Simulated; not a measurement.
# CrSe2Li, PBE: a self-consistent calculation at fixed positions

Program: an electronic-structure code (development build), plane waves with its own PAW datasets. The cell is a known structure type with other elements put in, then strained and with its atoms displaced. It was generated, and needn't be a real material.

## Input

Lengths are in Å, energies in eV and positions fractional. Keys for the starting density, mixing and convergence are left out.

```yaml
crystal:
  lattice:
    - [1.680369, 3.215669, -0.113165]
    - [-1.782551, 3.274664, -0.039544]
    - [-0.128241, -0.153577, 6.212356]
  atoms:
    - { symbol: Cr, position: [0.953629, 0.995027, 0.002053] }
    - { symbol: Se, position: [0.309665, 0.329314, 0.193801] }
    - { symbol: Se, position: [0.689582, 0.656188, 0.772307] }
    - { symbol: Li, position: [0.074535, 0.02731, 0.484604] }
kpoints:
  mp_grid: { grid: [6, 6, 3], shift: [0.0, 0.0, 0.0] }
magnetization:
  spin_polarized: false
scf:
  occupations: { method: fermi_dirac }
  lower_state_search: "off"
hamiltonian:
  pseudopotentials: { kind: paw }
  xc: pbe
basis:
  ecutwfc: 420
```

## Result

- Free energy: -14522.5303 eV per cell, -3630.6326 eV per atom (its zero depends on the PAW datasets)
- Energy extrapolated to zero smearing: -14522.4482 eV per cell
- Valence electrons: 49
- k-points at the start of the run: 56
- Spin: not polarised

Electrons near each atom are the smooth valence density's integral over a sphere (radii in Å: Cr 1.40, Se 1.40, Li 1.40). The spheres may overlap, only waves up to 11 Å⁻¹ are summed, and the values aren't ionic charges.

| Atom | Electrons |
|---|---|
| Cr 1 | 13.64 |
| Se 2 | 15.28 |
| Se 3 | 15.15 |
| Li 4 | 2.72 |

Long-wave Fourier components of the smooth valence density, as its integral over the cell times exp(-iG·r), in electrons:

| h k l | d, Å | Re | Im |
|---|---|---|---|
| 0 0 1 | 6.203 | 17.0 | 0.36 |
| 1 1 0 | 3.241 | -2.95 | 1.33 |
| 0 0 2 | 3.101 | -7.80 | -4.05 |
| 0 1 0 | 3.096 | -0.06 | -0.55 |
| 1 0 0 | 3.009 | 2.60 | 1.86 |
| 1 1 -1 | 2.932 | -12.3 | 5.49 |
| 1 1 1 | 2.816 | 19.9 | 5.71 |
| 0 1 1 | 2.787 | -12.4 | -2.72 |
| 1 0 -1 | 2.774 | 23.7 | 1.93 |
| 0 1 -1 | 2.754 | 21.6 | -0.01 |
| 1 0 1 | 2.645 | -13.0 | 0.85 |
| 1 1 -2 | 2.298 | 10.9 | 0.99 |
| 1 0 -2 | 2.228 | 21.1 | -1.41 |
| 0 1 2 | 2.208 | 9.70 | 0.30 |

This state isn't known to be the ground state.
